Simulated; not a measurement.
# MgN2H2, r2SCAN: a self-consistent calculation at fixed positions

Program: an electronic-structure code (development build), plane waves with its own PAW datasets. The cell is a known structure type with other elements put in, at an estimated volume. It was generated, and needn't be a real material.

## Input

Lengths are in Å, energies in eV and positions fractional. Keys for the starting density, mixing and convergence are left out.

```yaml
crystal:
  lattice:
    - [3.157913, 0.0, 0.0]
    - [-1.578956, 2.734835, 0.0]
    - [0.0, 0.0, 4.794049]
  atoms:
    - { symbol: Mg, position: [0.0, 0.0, 0.0] }
    - { symbol: "N", position: [0.3333, 0.6667, 0.7813] }
    - { symbol: "N", position: [0.6667, 0.3333, 0.2187] }
    - { symbol: H, position: [0.3616, 0.6384, 0.5839] }
    - { symbol: H, position: [0.6384, 0.3616, 0.4161] }
kpoints:
  mp_grid: { grid: [7, 7, 4], shift: [0.0, 0.0, 0.5] }
magnetization:
  spin_polarized: false
scf:
  occupations: { method: fermi_dirac, width: 0.0667 }
  lower_state_search: "off"
hamiltonian:
  pseudopotentials: { kind: paw }
  xc: r2scan
basis:
  ecutwfc: 500
```

## Result

- Free energy: -2726.3717 eV per cell, -545.2743 eV per atom (its zero depends on the PAW datasets)
- Energy extrapolated to zero smearing: -2726.3495 eV per cell
- Valence electrons: 22
- k-points at the start of the run: 56
- Spin: not polarised

Electrons near each atom are the smooth valence density's integral over a sphere (radii in Å: Mg 1.40, N 1.02, H 0.66). The spheres may overlap, only waves up to 11 Å⁻¹ are summed, and the values aren't ionic charges.

| Atom | Electrons |
|---|---|
| Mg 1 | 9.78 |
| N 2 | 4.98 |
| N 3 | 4.98 |
| H 4 | 1.09 |
| H 5 | 1.09 |

Long-wave Fourier components of the smooth valence density, as its integral over the cell times exp(-iG·r), in electrons:

| h k l | d, Å | Re | Im |
|---|---|---|---|
| 0 0 1 | 4.794 | 8.87 | 0.00 |
| 1 0 0 | 2.735 | 2.97 | 0.00 |
| 0 1 0 | 2.735 | 2.97 | 0.00 |
| 1 -1 0 | 2.735 | 3.44 | 0.00 |
| 0 0 2 | 2.397 | 1.89 | 0.00 |
| 1 0 1 | 2.376 | 11.3 | 0.00 |
| 1 0 -1 | 2.376 | 1.40 | 0.00 |
| 0 1 1 | 2.376 | 1.40 | 0.00 |
| 0 1 -1 | 2.376 | 11.3 | 0.00 |
| 1 -1 1 | 2.376 | 0.91 | 0.00 |
| 1 -1 -1 | 2.376 | 11.0 | 0.00 |
| 1 0 2 | 1.803 | 7.41 | 0.00 |
| 1 0 -2 | 1.803 | 6.03 | 0.00 |
| 0 1 2 | 1.803 | 6.03 | 0.00 |

This state isn't known to be the ground state.
